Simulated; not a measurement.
# Zn3Cu, PBE: a self-consistent calculation at fixed positions

Program: an electronic-structure code (development build), plane waves with its own PAW datasets. The cell is a known structure type with other elements put in, at an estimated volume. It was generated, and needn't be a real material.

## Input

Lengths are in Å, energies in eV and positions fractional. Keys for the starting density, mixing and convergence are left out.

```yaml
crystal:
  lattice:
    - [3.906022, 0.0, 0.0]
    - [0.0, 3.906022, 0.0]
    - [0.0, 0.0, 3.906022]
  atoms:
    - { symbol: Zn, position: [0.0, 0.5, 0.5] }
    - { symbol: Zn, position: [0.5, 0.0, 0.5] }
    - { symbol: Zn, position: [0.5, 0.5, 0.0] }
    - { symbol: Cu, position: [0.0, 0.0, 0.0] }
kpoints:
  mp_grid: { grid: [5, 5, 5], shift: [0.5, 0.5, 0.5] }
magnetization:
  spin_polarized: false
scf:
  occupations: { method: fermi_dirac, width: 0.0801 }
  lower_state_search: "off"
hamiltonian:
  pseudopotentials: { kind: paw }
  xc: pbe
basis:
  ecutwfc: 420
```

## Result

- Free energy: -16582.3010 eV per cell, -4145.5753 eV per atom (its zero depends on the PAW datasets)
- Energy extrapolated to zero smearing: -16582.2735 eV per cell
- Valence electrons: 55
- k-points at the start of the run: 10
- Spin: not polarised

Electrons near each atom are the smooth valence density's integral over a sphere (radii in Å: Zn 1.40, Cu 1.40). The spheres may overlap, only waves up to 11 Å⁻¹ are summed, and the values aren't ionic charges.

| Atom | Electrons |
|---|---|
| Zn 1 | 11.25 |
| Zn 2 | 11.25 |
| Zn 3 | 11.25 |
| Cu 4 | 18.42 |

Long-wave Fourier components of the smooth valence density, as the integral over the cell of the density times exp(-iG·r), in electrons:

| h k l | d, Å | Re | Im |
|---|---|---|---|
| 0 0 1 | 3.906 | 6.54 | 0.00 |
| 0 1 0 | 3.906 | 6.54 | 0.00 |
| 1 0 0 | 3.906 | 6.54 | 0.00 |
| 0 1 1 | 2.762 | 5.95 | 0.00 |
| 0 1 -1 | 2.762 | 5.95 | 0.00 |
| 1 0 1 | 2.762 | 5.95 | 0.00 |
| 1 0 -1 | 2.762 | 5.95 | 0.00 |
| 1 1 0 | 2.762 | 5.95 | 0.00 |
| 1 -1 0 | 2.762 | 5.95 | 0.00 |
| 1 1 1 | 2.255 | 33.3 | 0.00 |
| 1 1 -1 | 2.255 | 33.3 | 0.00 |
| 1 -1 1 | 2.255 | 33.3 | 0.00 |
| 1 -1 -1 | 2.255 | 33.3 | 0.00 |
| 0 0 2 | 1.953 | 29.8 | 0.00 |

This state isn't known to be the ground state.
